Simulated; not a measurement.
# Sr4Cl2, a composed functional: a self-consistent calculation at fixed positions

Program: an electronic-structure code (development build), plane waves with its own PAW datasets. The cell is a known structure type with other elements put in, then strained and with its atoms displaced. It was generated, and needn't be a real material.

## Input

Lengths are in Å, energies in eV and positions fractional. Keys for the starting density, mixing and convergence are left out.

```yaml
crystal:
  lattice:
    - [-0.0303, 4.76585, 0.007779]
    - [4.758644, -0.0303, -0.024699]
    - [2.407752, 2.354049, -8.82315]
  atoms:
    - { symbol: Sr, position: [0.523203, 0.994986, 0.021547] }
    - { symbol: Sr, position: [0.982441, 0.487793, 0.008274] }
    - { symbol: Sr, position: [0.349047, 0.311756, 0.328378] }
    - { symbol: Sr, position: [0.684676, 0.653308, 0.637839] }
    - { symbol: Cl, position: [0.153314, 0.159494, 0.706629] }
    - { symbol: Cl, position: [0.839525, 0.852411, 0.2703] }
kpoints:
  mp_grid: { grid: [3, 3, 1], shift: [0, 0, 0] }
magnetization:
  spin_polarized: false
scf:
  occupations: { method: fermi_dirac, width: 0.053 }
hamiltonian:
  pseudopotentials: { kind: paw }
  xc: { preset: r2scan0, exx: 0.08 }
basis:
  ecutwfc: 500
```

## Result

The hybrid ran on the mesh above. Its free energy and density were then corrected to a 4×4×2 mesh, by adding the change that an r2SCAN run showed between the two meshes.

- Free energy: -16390.7807 eV per cell, -2731.7968 eV per atom (its zero depends on the PAW datasets)
- Valence electrons: 54
- k-points at the start of the run: 5
- Spin: not polarised

Electrons near each atom are the smooth valence density's integral over a sphere (radii in Å: Sr 1.40, Cl 1.28). The spheres may overlap, only waves up to 11 Å⁻¹ are summed, and the values aren't ionic charges.

| Atom | Electrons |
|---|---|
| Sr 1 | 8.14 |
| Sr 2 | 8.14 |
| Sr 3 | 8.03 |
| Sr 4 | 7.96 |
| Cl 5 | 6.18 |
| Cl 6 | 6.22 |

Long-wave Fourier components of the smooth valence density, as its integral over the cell times exp(-iG·r), in electrons:

| h k l | d, Å | Re | Im |
|---|---|---|---|
| 0 0 1 | 8.814 | 5.27 | -2.90 |
| 0 1 1 | 4.606 | 0.99 | -1.87 |
| 1 0 0 | 4.604 | -0.99 | 2.47 |
| 1 0 1 | 4.597 | 1.48 | 3.01 |
| 0 1 0 | 4.582 | -0.60 | -1.29 |
| 0 0 2 | 4.407 | -0.76 | -4.79 |
| 0 1 2 | 3.716 | 2.86 | 1.60 |
| 1 0 -1 | 3.707 | 2.50 | -1.02 |
| 1 0 2 | 3.696 | 4.19 | 2.25 |
| 0 1 -1 | 3.680 | 2.87 | 1.16 |
| 1 -1 0 | 3.389 | 8.32 | -0.97 |
| 1 1 1 | 3.346 | 8.45 | 2.19 |
| 1 -1 -1 | 3.173 | -16.3 | 1.44 |
| 1 -1 1 | 3.153 | -16.1 | 2.03 |

This state isn't known to be the ground state.
